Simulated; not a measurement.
# Cl6Fe2, a composed functional +U: a self-consistent calculation at fixed positions

Program: an electronic-structure code (development build), plane waves with its own PAW datasets. The cell is strained, with displaced atoms. It was generated, and needn't be a real material.

## Input

Lengths are in Å, energies in eV and positions fractional. Keys for the starting density, mixing and convergence are left out.

```yaml
crystal:
  lattice:
    - [5.89799, 0.007303, 0.009476]
    - [-2.94267, 5.086406, -0.004501]
    - [0.004863, -3.393106, 5.641311]
  atoms:
    - { symbol: Cl, position: [0.111936, 0.570276, 0.251367] }
    - { symbol: Cl, position: [0.744893, 0.844891, 0.246172] }
    - { symbol: Cl, position: [0.42987, 0.119549, 0.214589] }
    - { symbol: Cl, position: [0.947071, 0.474883, 0.761127] }
    - { symbol: Cl, position: [0.250367, 0.153606, 0.768409] }
    - { symbol: Cl, position: [0.558347, 0.847865, 0.743756] }
    - { symbol: Fe, position: [0.294095, 0.576137, 0.981258], spin: 4.0 }
    - { symbol: Fe, position: [0.6451, 0.317757, 0.036096], spin: -4.0 }
kpoints:
  mp_grid: { grid: [4, 4, 3], shift: [0.0, 0.0, 0.5] }
magnetization:
  spin_polarized: true
scf:
  occupations: { method: fermi_dirac }
hamiltonian:
  pseudopotentials: { kind: paw }
  xc: { exchange: rpbe, correlation: pbe }
  hubbard:
    sites: [{ species: Fe, l: d, u_eff: 4.05 }]
    projectors: all-electron-ortho-atomic
basis:
  ecutwfc: 420
```

## Result

- Free energy: -15470.3718 eV per cell, -1933.7965 eV per atom (its zero depends on the PAW datasets)
- Energy extrapolated to zero smearing: -15470.3716 eV per cell
- Valence electrons: 74
- k-points at the start of the run: 26
- Spin: collinear
- Total spin moment of the cell: about 0.0 μB

Electrons near each atom are the smooth valence density's integral over a sphere (radii in Å: Cl 1.28, Fe 1.40). The spheres may overlap, only waves up to 11 Å⁻¹ are summed, and the values aren't ionic charges. The spin moments are the program's own, from other spheres that don't overlap.

| Atom | Electrons | Spin moment, μB |
|---|---|---|
| Cl 1 | 6.39 | 0.06 |
| Cl 2 | 6.23 | -0.01 |
| Cl 3 | 6.42 | -0.12 |
| Cl 4 | 6.31 | 0.10 |
| Cl 5 | 6.36 | 0.05 |
| Cl 6 | 6.24 | -0.07 |
| Fe 7 | 15.84 | 3.70 |
| Fe 8 | 15.50 | -3.68 |

Long-wave Fourier components of the smooth valence density, as its integral over the cell times exp(-iG·r), in electrons:

| h k l | d, Å | Re | Im |
|---|---|---|---|
| 0 0 1 | 5.641 | 29.9 | -1.35 |
| 1 0 0 | 4.895 | -12.9 | -4.35 |
| 1 -1 0 | 4.878 | -14.1 | 2.18 |
| 0 1 -1 | 4.874 | -17.0 | -5.95 |
| 1 -1 1 | 4.372 | -14.3 | 1.39 |
| 1 0 -1 | 4.368 | -16.9 | -5.51 |
| 0 1 0 | 4.362 | -14.3 | -3.76 |
| 1 0 1 | 3.263 | -6.10 | -1.01 |
| 0 1 -2 | 3.254 | -10.3 | -4.38 |
| 1 -1 -1 | 3.251 | -2.88 | -1.22 |
| 2 -1 0 | 2.949 | 12.3 | 2.23 |
| 1 1 -1 | 2.944 | 5.78 | 13.3 |
| 1 -2 1 | 2.938 | 11.8 | -10.6 |
| 1 -1 2 | 2.823 | -10.8 | 3.19 |

This state isn't known to be the ground state.
